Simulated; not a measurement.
# Yb4Bi4Au4, r2SCAN: a self-consistent calculation at fixed positions

Program: an electronic-structure code (development build), plane waves with its own PAW datasets. The cell is disordered. It was generated, and needn't be a real material.

## Input

Lengths are in Å, energies in eV and positions fractional. Keys for the starting density, mixing and convergence are left out.

```yaml
crystal:
  lattice:
    - [7.162386, 1.043516, 0.03655]
    - [0.417174, 6.067345, -0.544305]
    - [-0.855626, 1.335902, 7.615314]
  atoms:
    - { symbol: Yb, position: [0.105367, 0.23526, 0.609633] }
    - { symbol: Yb, position: [0.913808, 0.81154, 0.239577] }
    - { symbol: Yb, position: [0.786846, 0.739238, 0.726814] }
    - { symbol: Yb, position: [0.466571, 0.926812, 0.367826] }
    - { symbol: Bi, position: [0.495328, 0.325638, 0.761238] }
    - { symbol: Bi, position: [0.686207, 0.416087, 0.452405] }
    - { symbol: Bi, position: [0.162021, 0.470002, 0.952183] }
    - { symbol: Bi, position: [0.301473, 0.455622, 0.31473] }
    - { symbol: Au, position: [0.871193, 0.143249, 0.910298] }
    - { symbol: Au, position: [0.604564, 0.597032, 0.064966] }
    - { symbol: Au, position: [0.96796, 0.299049, 0.2202] }
    - { symbol: Au, position: [0.342704, 0.789468, 0.786197] }
kpoints:
  mp_grid: { grid: [3, 3, 3], shift: [0.0, 0.5, 0.5] }
magnetization:
  spin_polarized: false
scf:
  occupations: { method: methfessel_paxton, width: 0.0369 }
  lower_state_search: standard
hamiltonian:
  pseudopotentials: { kind: paw }
  xc: r2scan
basis:
  ecutwfc: 500
```

## Result

- Free energy: -157523.7197 eV per cell, -13126.9766 eV per atom (its zero depends on the PAW datasets)
- Energy extrapolated to zero smearing: -157523.7196 eV per cell
- Valence electrons: 232
- k-points at the start of the run: 14
- Spin: not polarised

Electrons near each atom are the smooth valence density's integral over a sphere (radii in Å: Yb 1.40, Bi 1.40, Au 1.40). The spheres may overlap, only waves up to 11 Å⁻¹ are summed, and the values aren't ionic charges.

| Atom | Electrons |
|---|---|
| Yb 1 | 22.07 |
| Yb 2 | 22.00 |
| Yb 3 | 22.00 |
| Yb 4 | 22.00 |
| Bi 5 | 12.93 |
| Bi 6 | 13.04 |
| Bi 7 | 13.01 |
| Bi 8 | 13.07 |
| Au 9 | 17.88 |
| Au 10 | 17.86 |
| Au 11 | 17.99 |
| Au 12 | 17.86 |

Long-wave Fourier components of the smooth valence density, as its integral over the cell times exp(-iG·r), in electrons:

| h k l | d, Å | Re | Im |
|---|---|---|---|
| 0 0 1 | 7.719 | -0.09 | 0.95 |
| 1 0 0 | 7.042 | 9.90 | 14.8 |
| 0 1 0 | 5.942 | -17.3 | 2.90 |
| 1 0 -1 | 5.475 | 5.51 | 17.5 |
| 1 1 0 | 5.125 | -13.8 | -27.0 |
| 1 0 1 | 4.967 | 16.7 | 5.42 |
| 0 1 1 | 4.941 | -8.76 | 12.7 |
| 0 1 -1 | 4.506 | -18.2 | 8.08 |
| 1 1 1 | 4.291 | 29.3 | 17.9 |
| 1 1 -1 | 4.248 | 19.7 | 6.66 |
| 1 -1 0 | 4.121 | 25.8 | 31.8 |
| 0 0 2 | 3.860 | -44.6 | 15.9 |
| 1 -1 -1 | 3.837 | 4.21 | 5.17 |
| 1 0 -2 | 3.533 | -19.8 | 25.6 |

This state isn't known to be the ground state.
